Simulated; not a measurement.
# Mo2I4, PBE with spin-orbit coupling: a self-consistent calculation at fixed positions

Program: an electronic-structure code (development build), plane waves with its own PAW datasets. The cell is a known structure type with other elements put in, at an estimated volume. It was generated, and needn't be a real material.

## Input

Lengths are in Å, energies in eV and positions fractional. Keys for the starting density, mixing and convergence are left out.

```yaml
crystal:
  lattice:
    - [2.27422477, 3.5592646, 0.0]
    - [2.27422477, -3.5592646, 0.0]
    - [0.0, 0.0, -13.39763041]
  atoms:
    - { symbol: Mo, position: [0.6586, 0.3414, 0.0039], spin: 2, spin_axis: [0.0, 0.0, -1.0] }
    - { symbol: Mo, position: [0.3414, 0.6586, 0.5039], spin: 2, spin_axis: [0.0, 0.0, -1.0] }
    - { symbol: I, position: [0.9106, 0.0894, 0.1368] }
    - { symbol: I, position: [0.0894, 0.9106, 0.6368] }
    - { symbol: I, position: [0.4069, 0.5931, 0.8711] }
    - { symbol: I, position: [0.5931, 0.4069, 0.3711] }
kpoints:
  mp_grid: { grid: [5, 5, 2], shift: [0.5, 0.5, 0.5] }
magnetization:
  noncollinear: true
  spin_orbit: true
scf:
  occupations: { method: fermi_dirac }
hamiltonian:
  pseudopotentials: { kind: paw_fr }
  xc: pbe
basis:
  ecutwfc: 420
```

## Result

- Free energy: -39973.9154 eV per cell, -6662.3192 eV per atom (its zero depends on the PAW datasets)
- Energy extrapolated to zero smearing: -39973.8631 eV per cell
- Valence electrons: 96
- k-points at the start of the run: 13
- Spin: spinor wavefunctions
- Total spin moment of the cell: about (0.0, 0.0, -7.7) μB

Electrons near each atom are the smooth valence density's integral over a sphere (radii in Å: Mo 1.40, I 1.40). The spheres may overlap, only waves up to 11 Å⁻¹ are summed, and the values aren't ionic charges. The spin moments are the program's own, under a smooth weight round each atom that overlaps its neighbours', so an atom can show some of a neighbour's spin and they needn't add up to the total.

| Atom | Electrons | Spin moment (x, y, z), μB |
|---|---|---|
| Mo 1 | 12.45 | 0.00, 0.59, -2.41 |
| Mo 2 | 12.45 | 0.00, -0.59, -2.41 |
| I 3 | 15.16 | 0.00, 0.01, -0.06 |
| I 4 | 15.16 | 0.00, -0.01, -0.06 |
| I 5 | 15.17 | 0.00, 0.01, -0.06 |
| I 6 | 15.17 | 0.00, -0.01, -0.06 |

Long-wave Fourier components of the smooth valence density, as its integral over the cell times exp(-iG·r), in electrons:

| h k l | d, Å | Re | Im |
|---|---|---|---|
| 0 0 2 | 6.699 | 18.4 | -0.90 |
| 0 1 0 | 3.833 | -10.0 | 0.00 |
| 1 0 0 | 3.833 | -10.0 | 0.00 |
| 0 1 1 | 3.685 | -19.3 | -14.7 |
| 0 1 -1 | 3.685 | 19.3 | -14.7 |
| 1 0 1 | 3.685 | 19.3 | 14.7 |
| 1 0 -1 | 3.685 | -19.3 | 14.7 |
| 1 -1 0 | 3.559 | 11.6 | 0.00 |
| 1 -1 1 | 3.440 | 0.01 | 11.7 |
| 1 -1 -1 | 3.440 | -0.01 | 11.7 |
| 0 0 4 | 3.349 | -26.1 | 2.62 |
| 0 1 2 | 3.327 | -11.1 | -36.3 |
| 0 1 -2 | 3.327 | -11.1 | 36.3 |
| 1 0 2 | 3.327 | -11.1 | -36.3 |

This state isn't known to be the ground state.
